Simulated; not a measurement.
# Fe3Ni9, a composed functional +U: a self-consistent calculation at fixed positions

Program: an electronic-structure code (development build), plane waves with its own PAW datasets. The cell is a slab in vacuum. It was generated, and needn't be a real material.

## Input

Lengths are in Å, energies in eV and positions fractional. Keys for the starting density, mixing and convergence are left out.

```yaml
crystal:
  lattice:
    - [3.606552, 0.0, 0.0]
    - [-0.005156, -3.60248, 0.0]
    - [0.0, 0.0, 20.393256]
  atoms:
    - { symbol: Fe, position: [0.987805, 0.983885, 0.131895], spin: 4.0 }
    - { symbol: Fe, position: [0.99262, 0.006506, 0.30715], spin: 4.0 }
    - { symbol: Fe, position: [0.993338, 0.006249, 0.487174], spin: 4.0 }
    - { symbol: Ni, position: [0.007827, 0.482186, 0.041313], spin: 2.0 }
    - { symbol: Ni, position: [0.97109, 0.500897, 0.217443], spin: 2.0 }
    - { symbol: Ni, position: [0.970757, 0.497048, 0.392466], spin: 2.0 }
    - { symbol: Ni, position: [0.494169, 0.496335, 0.137116], spin: 2.0 }
    - { symbol: Ni, position: [0.487981, 0.51644, 0.306908], spin: 2.0 }
    - { symbol: Ni, position: [0.487587, 0.494289, 0.486412], spin: 2.0 }
    - { symbol: Ni, position: [0.515089, 0.002656, 0.042234], spin: 2.0 }
    - { symbol: Ni, position: [0.496707, 0.010107, 0.22563], spin: 2.0 }
    - { symbol: Ni, position: [0.491768, 0.994158, 0.398832], spin: 2.0 }
kpoints:
  mp_grid: { grid: [5, 5, 1], shift: [0.5, 0.0, 0.0] }
magnetization:
  spin_polarized: true
scf:
  occupations: { method: cold, width: 0.0155 }
hamiltonian:
  pseudopotentials: { kind: paw }
  xc: { exchange: { rpbe: 0.27, slater: 0.73 }, correlation: pbe }
  hubbard:
    projectors: all-electron-ortho-atomic
    sites:
      - { species: Fe, l: d, u_eff: 2.6 }
      - { species: Ni, l: d, u_eff: 6.54 }
basis:
  ecutwfc: 420
```

## Result

- Free energy: -65153.2954 eV per cell, -5429.4413 eV per atom (its zero depends on the PAW datasets)
- Energy extrapolated to zero smearing: -65153.2954 eV per cell
- Valence electrons: 210
- k-points at the start of the run: 13
- Spin: collinear

Electrons near each atom are the smooth valence density's integral over a sphere (radii in Å: Fe 1.40, Ni 1.38). The spheres may overlap, only waves up to 11 Å⁻¹ are summed, and the values aren't ionic charges. The spin moments are the program's own, from other spheres that don't overlap.

| Atom | Electrons | Spin moment, μB |
|---|---|---|
| Fe 1 | 15.69 | 2.98 |
| Fe 2 | 15.77 | 2.97 |
| Fe 3 | 15.31 | 3.14 |
| Ni 4 | 17.38 | 0.94 |
| Ni 5 | 17.87 | 0.88 |
| Ni 6 | 17.79 | 0.93 |
| Ni 7 | 17.80 | 0.91 |
| Ni 8 | 17.86 | 0.90 |
| Ni 9 | 17.51 | 0.95 |
| Ni 10 | 17.41 | 0.96 |
| Ni 11 | 17.89 | 0.89 |
| Ni 12 | 17.73 | 1.02 |

Long-wave Fourier components of the smooth valence density, as its integral over the cell times exp(-iG·r), in electrons:

| h k l | d, Å | Re | Im |
|---|---|---|---|
| 0 0 1 | 20.393 | -10.5 | -126 |
| 0 0 2 | 10.197 | 10.1 | -1.59 |
| 0 0 3 | 6.798 | -9.29 | -36.9 |
| 0 0 4 | 5.098 | 15.7 | -3.70 |
| 0 0 5 | 4.079 | -5.09 | -24.8 |
| 1 0 0 | 3.607 | -7.32 | 4.20 |
| 0 1 0 | 3.603 | -6.85 | -1.58 |
| 1 0 1 | 3.551 | 6.61 | 5.28 |
| 1 0 -1 | 3.551 | -0.26 | -3.76 |
| 0 1 1 | 3.548 | 1.06 | 3.75 |
| 0 1 -1 | 3.548 | 0.34 | -5.47 |
| 1 0 2 | 3.400 | 0.66 | -2.20 |
| 1 0 -2 | 3.400 | 0.07 | -0.61 |
| 0 0 6 | 3.399 | 13.3 | -14.6 |

A later search on this cell and these settings reached a state 1.6 meV per atom lower, so the state above isn't the ground state.
